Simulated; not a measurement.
# Se2Gd2O2, a composed functional: a self-consistent calculation at fixed positions

Program: an electronic-structure code (development build), plane waves with its own PAW datasets. The cell is a known structure type with other elements put in, then strained and with its atoms displaced. It was generated, and needn't be a real material.

## Input

Lengths are in Å, energies in eV and positions fractional. Keys for the starting density, mixing and convergence are left out.

```yaml
crystal:
  lattice:
    - [3.976378, 0.109648, -0.006983]
    - [0.109648, 4.122826, -0.047449]
    - [-0.012785, -0.086874, 7.144184]
  atoms:
    - { symbol: Se, position: [0.256587, 0.193402, 0.662949] }
    - { symbol: Se, position: [0.747651, 0.759554, 0.389167] }
    - { symbol: Gd, position: [0.168575, 0.242299, 0.183318] }
    - { symbol: Gd, position: [0.796782, 0.632864, 0.791592] }
    - { symbol: O, position: [0.728014, 0.257214, 0.999589] }
    - { symbol: O, position: [0.273109, 0.77765, 0.954971] }
kpoints:
  mp_grid: { grid: [5, 5, 3], shift: [0.0, 0.5, 0.0] }
magnetization:
  spin_polarized: false
scf:
  occupations: { method: fermi_dirac, width: 0.0228 }
  lower_state_search: "off"
hamiltonian:
  pseudopotentials: { kind: paw }
  xc: { exchange: { slater: 0.37, pbe: 0.63 }, correlation: vwn5 }
basis:
  ecutwfc: 420
```

## Result

- Free energy: -30658.7637 eV per cell, -5109.7940 eV per atom (its zero depends on the PAW datasets)
- Energy extrapolated to zero smearing: -30658.7265 eV per cell
- Valence electrons: 80
- k-points at the start of the run: 38
- Spin: not polarised

Electrons near each atom are the smooth valence density's integral over a sphere (radii in Å: Se 1.40, Gd 1.40, O 0.95). The spheres may overlap, only waves up to 11 Å⁻¹ are summed, and the values aren't ionic charges.

| Atom | Electrons |
|---|---|
| Se 1 | 14.95 |
| Se 2 | 14.95 |
| Gd 3 | 15.76 |
| Gd 4 | 15.93 |
| O 5 | 5.61 |
| O 6 | 5.54 |

Long-wave Fourier components of the smooth valence density, as its integral over the cell times exp(-iG·r), in electrons:

| h k l | d, Å | Re | Im |
|---|---|---|---|
| 0 0 1 | 7.143 | 2.84 | 5.63 |
| 0 1 0 | 4.117 | -2.27 | -2.59 |
| 1 0 0 | 3.972 | 7.83 | 1.21 |
| 0 1 -1 | 3.604 | -0.51 | -1.23 |
| 0 0 2 | 3.571 | -12.6 | 0.91 |
| 0 1 1 | 3.531 | -7.31 | -11.1 |
| 1 0 -1 | 3.475 | 3.31 | -1.56 |
| 1 0 1 | 3.468 | 1.15 | -6.45 |
| 1 1 0 | 2.939 | -30.4 | -13.7 |
| 1 -1 0 | 2.784 | 25.2 | -8.13 |
| 1 1 -1 | 2.736 | 12.8 | -1.20 |
| 0 1 -2 | 2.730 | 35.7 | 11.5 |
| 1 1 1 | 2.700 | 17.9 | -4.30 |
| 0 1 2 | 2.667 | -26.7 | 0.04 |

This state isn't known to be the ground state.
